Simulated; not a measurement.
# La4Te4, PBE: a self-consistent calculation at fixed positions

Program: an electronic-structure code (development build), plane waves with its own PAW datasets. The cell is strained, with displaced atoms. It was generated, and needn't be a real material.

## Input

Lengths are in Å, energies in eV and positions fractional. Keys for the starting density, mixing and convergence are left out.

```yaml
crystal:
  lattice:
    - [-6.480326, -0.001582, 0.00449]
    - [-0.00449, 0.002212, 6.481824]
    - [-3.240825, 6.477271, 3.245369]
  atoms:
    - { symbol: La, position: [0.991906, 0.015433, 0.988195] }
    - { symbol: La, position: [0.50544, 0.464268, 0.011655] }
    - { symbol: La, position: [0.252095, 0.769854, 0.504603] }
    - { symbol: La, position: [0.742853, 0.275149, 0.461039] }
    - { symbol: Te, position: [0.223326, 0.261879, 0.496348] }
    - { symbol: Te, position: [0.753088, 0.726981, 0.501755] }
    - { symbol: Te, position: [0.994385, 0.478409, 0.014582] }
    - { symbol: Te, position: [0.50714, 0.016102, 0.996453] }
kpoints:
  mp_grid: { grid: [3, 3, 3], shift: [0.0, 0.0, 0.0] }
magnetization:
  spin_polarized: false
scf:
  occupations: { method: cold, width: 0.0117 }
  lower_state_search: "off"
hamiltonian:
  pseudopotentials: { kind: paw }
  xc: pbe
basis:
  ecutwfc: 420
```

## Result

- Free energy: -52931.9644 eV per cell, -6616.4956 eV per atom (its zero depends on the PAW datasets)
- Energy extrapolated to zero smearing: -52931.9644 eV per cell
- Valence electrons: 108
- k-points at the start of the run: 14
- Spin: not polarised

Electrons near each atom are the smooth valence density's integral over a sphere (radii in Å: La 1.40, Te 1.40). The spheres may overlap, only waves up to 11 Å⁻¹ are summed, and the values aren't ionic charges.

| Atom | Electrons |
|---|---|
| La 1 | 8.21 |
| La 2 | 8.24 |
| La 3 | 8.20 |
| La 4 | 8.26 |
| Te 5 | 14.27 |
| Te 6 | 14.24 |
| Te 7 | 14.31 |
| Te 8 | 14.26 |

Long-wave Fourier components of the smooth valence density, as its integral over the cell times exp(-iG·r), in electrons:

| h k l | d, Å | Re | Im |
|---|---|---|---|
| 0 0 1 | 6.477 | 0.16 | -2.99 |
| 0 1 1 | 5.798 | 0.64 | -2.93 |
| 1 0 0 | 5.797 | 2.05 | 1.99 |
| 0 1 0 | 5.795 | -3.04 | -5.91 |
| 1 0 1 | 5.794 | -0.39 | 1.53 |
| 1 1 1 | 4.586 | 0.09 | 4.69 |
| 1 -1 0 | 4.580 | -0.58 | -1.39 |
| 1 1 2 | 3.743 | -23.0 | 0.34 |
| 1 1 0 | 3.743 | -22.5 | -3.31 |
| 1 -1 -1 | 3.741 | -22.5 | -1.09 |
| 1 -1 1 | 3.738 | -22.9 | 2.55 |
| 0 1 2 | 3.595 | 1.05 | -0.13 |
| 1 0 -1 | 3.594 | -2.91 | 1.74 |
| 1 0 2 | 3.592 | -0.46 | -0.08 |

This state isn't known to be the ground state.
